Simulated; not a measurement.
# Pd5Sr, a composed functional: a self-consistent calculation at fixed positions

Program: an electronic-structure code (development build), plane waves with its own PAW datasets. The cell is a known structure type with other elements put in, at an estimated volume. It was generated, and needn't be a real material.

## Input

Lengths are in Å, energies in eV and positions fractional. Keys for the starting density, mixing and convergence are left out.

```yaml
crystal:
  lattice:
    - [2.60887207, 4.51869411, 0.0]
    - [-2.60887207, 4.51869411, 0.0]
    - [0.0, 0.0, 4.16502479]
  atoms:
    - { symbol: Pd, position: [0.3333, 0.3334, 0.0], spin: 1.0 }
    - { symbol: Pd, position: [0.6666, 0.6667, 0.0], spin: -1.0 }
    - { symbol: Sr, position: [0.0, 0.0, 0.0] }
    - { symbol: Pd, position: [0.5, 0.5, 0.5], spin: 1.0 }
    - { symbol: Pd, position: [0.5, 0.0, 0.5], spin: -1.0 }
    - { symbol: Pd, position: [0.0, 0.5, 0.5], spin: 1.0 }
kpoints:
  mp_grid: { grid: [2, 2, 3], shift: [0, 0, 0] }
magnetization:
  spin_polarized: true
scf:
  occupations: { method: fermi_dirac }
hamiltonian:
  pseudopotentials: { kind: paw }
  xc:
    exchange: pbe
    correlation: pbe
    exx: { coeff: 0.165, omega: 0.162 }
basis:
  ecutwfc: 420
```

## Result

The hybrid ran on the mesh above. Its free energy and density were then corrected to a 4×4×4 mesh, by adding the change that a PBE run showed between the two meshes.

- Free energy: -38419.6483 eV per cell, -6403.2747 eV per atom (its zero depends on the PAW datasets)
- Valence electrons: 100
- k-points at the start of the run: 8
- Spin: collinear
- Total spin moment of the cell: about 0.3 μB

Electrons near each atom are the smooth valence density's integral over a sphere (radii in Å: Pd 1.40, Sr 1.40). The spheres may overlap, only waves up to 11 Å⁻¹ are summed, and the values aren't ionic charges. The spin moments are the program's own, from other spheres that don't overlap.

| Atom | Electrons | Spin moment, μB |
|---|---|---|
| Pd 1 | 17.64 | 0.06 |
| Pd 2 | 17.64 | 0.06 |
| Sr 3 | 8.15 | -0.01 |
| Pd 4 | 17.64 | 0.09 |
| Pd 5 | 17.65 | 0.09 |
| Pd 6 | 17.65 | 0.09 |

Long-wave Fourier components of the smooth valence density, as its integral over the cell times exp(-iG·r), in electrons:

| h k l | d, Å | Re | Im |
|---|---|---|---|
| 0 1 0 | 4.519 | -22.7 | 0.00 |
| 1 0 0 | 4.519 | -22.7 | 0.00 |
| 1 1 0 | 4.519 | -22.7 | 0.00 |
| 0 0 1 | 4.165 | -7.75 | 0.00 |
| 0 1 1 | 3.062 | 4.72 | 0.00 |
| 0 1 -1 | 3.062 | 4.72 | 0.00 |
| 1 0 1 | 3.062 | 4.72 | 0.00 |
| 1 0 -1 | 3.062 | 4.72 | 0.00 |
| 1 1 1 | 3.062 | 4.72 | 0.00 |
| 1 1 -1 | 3.062 | 4.72 | 0.00 |
| 1 -1 0 | 2.609 | 14.0 | 0.01 |
| 1 2 0 | 2.609 | 14.0 | -0.01 |
| 2 1 0 | 2.609 | 14.0 | 0.01 |
| 0 2 0 | 2.259 | 20.5 | 0.01 |

This state isn't known to be the ground state.
